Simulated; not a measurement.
# V2P2, PBE: a self-consistent calculation at fixed positions

Program: an electronic-structure code (development build), plane waves with its own PAW datasets. The cell matches entry 9008921 of the Crystallography Open Database, at 1.033 times its volume per atom.

## Input

Lengths are in Å, energies in eV and positions fractional. Keys for the starting density, mixing and convergence are left out.

```yaml
crystal:
  lattice:
    - [3.21492698, 0.0, 0.0]
    - [-1.60746349, 2.78420765, 0.0]
    - [0.0, 0.0, 6.2883163]
  atoms:
    - { symbol: V, position: [0.0, 0.0, 0.0], spin: 2, spin_axis: [-0.95502, -0.28099, 0.0948] }
    - { symbol: V, position: [0.0, 0.0, 0.5], spin: 2, spin_axis: [0.8346, -0.45285, 0.31365] }
    - { symbol: P, position: [0.33333, 0.66667, 0.25] }
    - { symbol: P, position: [0.66666, 0.33333, 0.75] }
kpoints:
  mp_grid: { grid: [6, 6, 3], shift: [0.0, 0.0, 0.5] }
magnetization:
  noncollinear: true
  spin_orbit: false
scf:
  occupations: { method: gaussian, width: 0.0245 }
hamiltonian:
  pseudopotentials: { kind: paw }
  xc: pbe
basis:
  ecutwfc: 420
```

## Result

- Free energy: -7339.4871 eV per cell, -1834.8718 eV per atom (its zero depends on the PAW datasets)
- Energy extrapolated to zero smearing: -7339.4871 eV per cell
- Valence electrons: 36
- k-points at the start of the run: 14
- Spin: spinor wavefunctions, with every site's spin moment under 0.01 μB

Electrons near each atom are the smooth valence density's integral over a sphere (radii in Å: V 1.40, P 1.39). The spheres may overlap, only waves up to 11 Å⁻¹ are summed, and the values aren't ionic charges.

| Atom | Electrons |
|---|---|
| V 1 | 12.47 |
| V 2 | 12.47 |
| P 3 | 4.91 |
| P 4 | 4.91 |

Long-wave Fourier components of the smooth valence density, as its integral over the cell times exp(-iG·r), in electrons:

| h k l | d, Å | Re | Im |
|---|---|---|---|
| 0 0 2 | 3.144 | 13.3 | 0.00 |
| 0 1 0 | 2.784 | 14.2 | 0.00 |
| 1 0 0 | 2.784 | 14.2 | 0.00 |
| 1 -1 0 | 2.784 | 14.2 | 0.00 |
| 0 1 1 | 2.546 | 1.96 | 0.00 |
| 0 1 -1 | 2.546 | -1.96 | 0.00 |
| 1 0 1 | 2.546 | -1.96 | 0.00 |
| 1 0 -1 | 2.546 | 1.96 | 0.00 |
| 1 -1 1 | 2.546 | 1.96 | 0.00 |
| 1 -1 -1 | 2.546 | -1.96 | 0.00 |
| 0 1 2 | 2.084 | 12.3 | 0.00 |
| 0 1 -2 | 2.084 | 12.3 | 0.00 |
| 1 0 2 | 2.084 | 12.3 | 0.00 |
| 1 0 -2 | 2.084 | 12.3 | 0.00 |

This state isn't known to be the ground state.
